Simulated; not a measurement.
# O7Cu3YBa2, r2SCAN: a self-consistent calculation at fixed positions

Program: an electronic-structure code (development build), plane waves with its own PAW datasets. The cell matches entry 1530713 of the Crystallography Open Database, at 1.006 times its volume per atom.

## Input

Lengths are in Å, energies in eV and positions fractional. Keys for the starting density, mixing and convergence are left out.

```yaml
crystal:
  lattice:
    - [3.82634213, 0.0, 0.0]
    - [0.0, 3.89088115, 0.0]
    - [0.0, 0.0, 11.66412509]
  atoms:
    - { symbol: O, position: [0.5, 0.0, 0.3782] }
    - { symbol: O, position: [0.5, 0.0, 0.6218] }
    - { symbol: Cu, position: [0.0, 0.0, 0.0] }
    - { symbol: O, position: [0.0, 0.5, 0.3768] }
    - { symbol: O, position: [0.0, 0.5, 0.6232] }
    - { symbol: Cu, position: [0.0, 0.0, 0.3547] }
    - { symbol: Cu, position: [0.0, 0.0, 0.6453] }
    - { symbol: "Y", position: [0.5, 0.5, 0.5] }
    - { symbol: Ba, position: [0.5, 0.5, 0.185] }
    - { symbol: Ba, position: [0.5, 0.5, 0.815] }
    - { symbol: O, position: [0.0, 0.0, 0.1606] }
    - { symbol: O, position: [0.0, 0.0, 0.8394] }
    - { symbol: O, position: [0.0, 0.5, 0.0] }
kpoints:
  mp_grid: { grid: [5, 5, 2], shift: [0.0, 0.5, 0.0] }
magnetization:
  spin_polarized: false
scf:
  occupations: { method: fermi_dirac }
  lower_state_search: "off"
hamiltonian:
  pseudopotentials: { kind: paw }
  xc: r2scan
basis:
  ecutwfc: 500
```

## Result

- Free energy: -39670.9538 eV per cell, -3051.6118 eV per atom (its zero depends on the PAW datasets)
- Energy extrapolated to zero smearing: -39670.8956 eV per cell
- Valence electrons: 130
- k-points at the start of the run: 18
- Spin: not polarised

Electrons near each atom are the smooth valence density's integral over a sphere (radii in Å: O 0.95, Cu 1.40, Y 1.40, Ba 1.40). The spheres may overlap, only waves up to 11 Å⁻¹ are summed, and the values aren't ionic charges.

| Atom | Electrons |
|---|---|
| O 1 | 5.72 |
| O 2 | 5.72 |
| Cu 3 | 19.27 |
| O 4 | 5.72 |
| O 5 | 5.72 |
| Cu 6 | 19.13 |
| Cu 7 | 19.13 |
| Y 8 | 8.90 |
| Ba 9 | 7.38 |
| Ba 10 | 7.38 |
| O 11 | 5.66 |
| O 12 | 5.66 |
| O 13 | 5.64 |

Long-wave Fourier components of the smooth valence density, as its integral over the cell times exp(-iG·r), in electrons:

| h k l | d, Å | Re | Im |
|---|---|---|---|
| 0 0 1 | 11.664 | -11.9 | 0.00 |
| 0 0 2 | 5.832 | 8.70 | 0.00 |
| 0 1 0 | 3.891 | 35.8 | 0.00 |
| 0 0 3 | 3.888 | 37.4 | 0.00 |
| 1 0 0 | 3.826 | 46.3 | 0.00 |
| 0 1 1 | 3.691 | -0.60 | 0.00 |
| 0 1 -1 | 3.691 | -0.60 | 0.00 |
| 1 0 1 | 3.636 | 9.68 | 0.00 |
| 1 0 -1 | 3.636 | 9.68 | 0.00 |
| 0 1 2 | 3.237 | -1.69 | 0.00 |
| 0 1 -2 | 3.237 | -1.69 | 0.00 |
| 1 0 2 | 3.199 | 7.43 | 0.00 |
| 1 0 -2 | 3.199 | 7.43 | 0.00 |
| 0 0 4 | 2.916 | -24.9 | 0.00 |

This state isn't known to be the ground state.
